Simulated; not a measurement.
# Mn2Se2, r2SCAN0: a self-consistent calculation at fixed positions

Program: an electronic-structure code (development build), plane waves with its own PAW datasets. The cell is a known structure type with other elements put in, at an estimated volume. It was generated, and needn't be a real material.

## Input

Lengths are in Å, energies in eV and positions fractional. Keys for the starting density, mixing and convergence are left out.

```yaml
crystal:
  lattice:
    - [1.688551, 2.924653, 0.0]
    - [-1.688551, 2.924653, 0.0]
    - [0.0, 0.0, 6.590468]
  atoms:
    - { symbol: Mn, position: [0.0, 0.0, 0.0], spin: 4.5 }
    - { symbol: Mn, position: [0.0, 0.0, 0.5], spin: -4.5 }
    - { symbol: Se, position: [0.33333, 0.33334, 0.25] }
    - { symbol: Se, position: [0.66666, 0.66667, 0.75] }
kpoints:
  mp_grid: { grid: [4, 4, 2], shift: [0, 0, 0] }
magnetization:
  spin_polarized: true
scf:
  occupations: { method: fermi_dirac, width: 0.0116 }
hamiltonian:
  pseudopotentials: { kind: paw }
  xc: r2scan0
basis:
  ecutwfc: 500
```

## Result

The hybrid ran on the mesh above. Its free energy and density were then corrected to a 6×6×3 mesh, by adding the change that an r2SCAN run showed between the two meshes.

- Free energy: -18763.5680 eV per cell, -4690.8920 eV per atom (its zero depends on the PAW datasets)
- Valence electrons: 62
- k-points at the start of the run: 8
- Spin: collinear
- Total spin moment of the cell: about 0.0 μB

Electrons near each atom are the smooth valence density's integral over a sphere (radii in Å: Mn 1.40, Se 1.40). The spheres may overlap, only waves up to 11 Å⁻¹ are summed, and the values aren't ionic charges. The spin moments are the program's own, from other spheres that don't overlap.

| Atom | Electrons | Spin moment, μB |
|---|---|---|
| Mn 1 | 14.28 | 4.28 |
| Mn 2 | 14.28 | -4.28 |
| Se 3 | 15.49 | 0.00 |
| Se 4 | 15.49 | 0.00 |

Long-wave Fourier components of the smooth valence density, as its integral over the cell times exp(-iG·r), in electrons:

| h k l | d, Å | Re | Im |
|---|---|---|---|
| 0 0 2 | 3.295 | -1.58 | 0.00 |
| 1 0 0 | 2.925 | 9.63 | 0.00 |
| 1 1 0 | 2.925 | 9.63 | 0.00 |
| 0 1 0 | 2.925 | 9.63 | 0.00 |
| 1 0 1 | 2.673 | -17.5 | 0.00 |
| 1 0 -1 | 2.673 | 17.5 | 0.00 |
| 1 1 1 | 2.673 | 17.5 | 0.00 |
| 1 1 -1 | 2.673 | -17.5 | 0.00 |
| 0 1 1 | 2.673 | -17.5 | 0.00 |
| 0 1 -1 | 2.673 | 17.5 | 0.00 |
| 0 1 2 | 2.187 | 25.0 | 0.00 |
| 0 1 -2 | 2.187 | 25.0 | 0.00 |
| 1 0 2 | 2.187 | 25.0 | 0.00 |
| 1 0 -2 | 2.187 | 25.0 | 0.00 |

This state isn't known to be the ground state.
